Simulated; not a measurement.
# B4COCl6, r2SCAN: a self-consistent calculation at fixed positions

Program: an electronic-structure code (development build), plane waves with its own PAW datasets. The cell is strained, with displaced atoms. It was generated, and needn't be a real material.

## Input

Lengths are in Å, energies in eV and positions fractional. Keys for the starting density, mixing and convergence are left out.

```yaml
crystal:
  lattice:
    - [5.475591, 3.288869, 2.446631]
    - [-5.5308, 3.192105, 2.691523]
    - [-0.111405, -6.302231, 2.341557]
  atoms:
    - { symbol: B, position: [0.316927, 0.316286, 0.322876] }
    - { symbol: B, position: [0.300478, 0.328482, 0.073545] }
    - { symbol: B, position: [0.059924, 0.317021, 0.295367] }
    - { symbol: B, position: [0.322837, 0.059983, 0.324043] }
    - { symbol: C, position: [0.502952, 0.510069, 0.505975] }
    - { symbol: O, position: [0.656429, 0.657247, 0.650648] }
    - { symbol: Cl, position: [0.109038, 0.104473, 0.786469] }
    - { symbol: Cl, position: [0.779621, 0.112095, 0.123952] }
    - { symbol: Cl, position: [0.128489, 0.808055, 0.127574] }
    - { symbol: Cl, position: [0.541576, 0.542691, 0.087017] }
    - { symbol: Cl, position: [0.077558, 0.528172, 0.51586] }
    - { symbol: Cl, position: [0.522703, 0.053859, 0.525789] }
kpoints:
  mp_grid: { grid: [3, 3, 3], shift: [0.5, 0.0, 0.5] }
magnetization:
  spin_polarized: false
scf:
  occupations: { method: gaussian, width: 0.2123 }
  lower_state_search: "off"
hamiltonian:
  pseudopotentials: { kind: paw }
  xc: r2scan
basis:
  ecutwfc: 500
```

## Result

- Free energy: -7953.2294 eV per cell, -662.7691 eV per atom (its zero depends on the PAW datasets)
- Energy extrapolated to zero smearing: -7953.2294 eV per cell
- Valence electrons: 64
- k-points at the start of the run: 14
- Spin: not polarised

Electrons near each atom are the smooth valence density's integral over a sphere (radii in Å: B 1.15, C 1.06, O 0.95, Cl 1.28). The spheres may overlap, only waves up to 11 Å⁻¹ are summed, and the values aren't ionic charges.

| Atom | Electrons |
|---|---|
| B 1 | 4.00 |
| B 2 | 3.06 |
| B 3 | 3.39 |
| B 4 | 3.79 |
| C 5 | 5.26 |
| O 6 | 6.05 |
| Cl 7 | 6.30 |
| Cl 8 | 6.36 |
| Cl 9 | 6.46 |
| Cl 10 | 6.29 |
| Cl 11 | 6.42 |
| Cl 12 | 6.54 |

Long-wave Fourier components of the smooth valence density, as its integral over the cell times exp(-iG·r), in electrons:

| h k l | d, Å | Re | Im |
|---|---|---|---|
| 0 1 0 | 6.046 | -1.90 | -3.85 |
| 1 0 0 | 5.853 | -3.59 | -5.33 |
| 0 0 1 | 5.746 | -4.25 | -7.03 |
| 1 0 -1 | 5.549 | 8.81 | 0.24 |
| 1 -1 0 | 5.498 | 8.23 | 0.83 |
| 0 1 -1 | 5.457 | 8.59 | -1.08 |
| 1 1 -1 | 4.109 | 7.08 | 4.69 |
| 1 -1 -1 | 4.068 | 6.30 | -5.98 |
| 1 -1 1 | 3.884 | 6.28 | 5.48 |
| 1 1 0 | 3.535 | 0.90 | -1.59 |
| 0 1 1 | 3.498 | 1.10 | -0.04 |
| 1 0 1 | 3.400 | 0.83 | 0.69 |
| 0 2 -1 | 3.305 | -14.4 | 1.90 |
| 1 -2 0 | 3.303 | -14.8 | -3.03 |

This state isn't known to be the ground state.
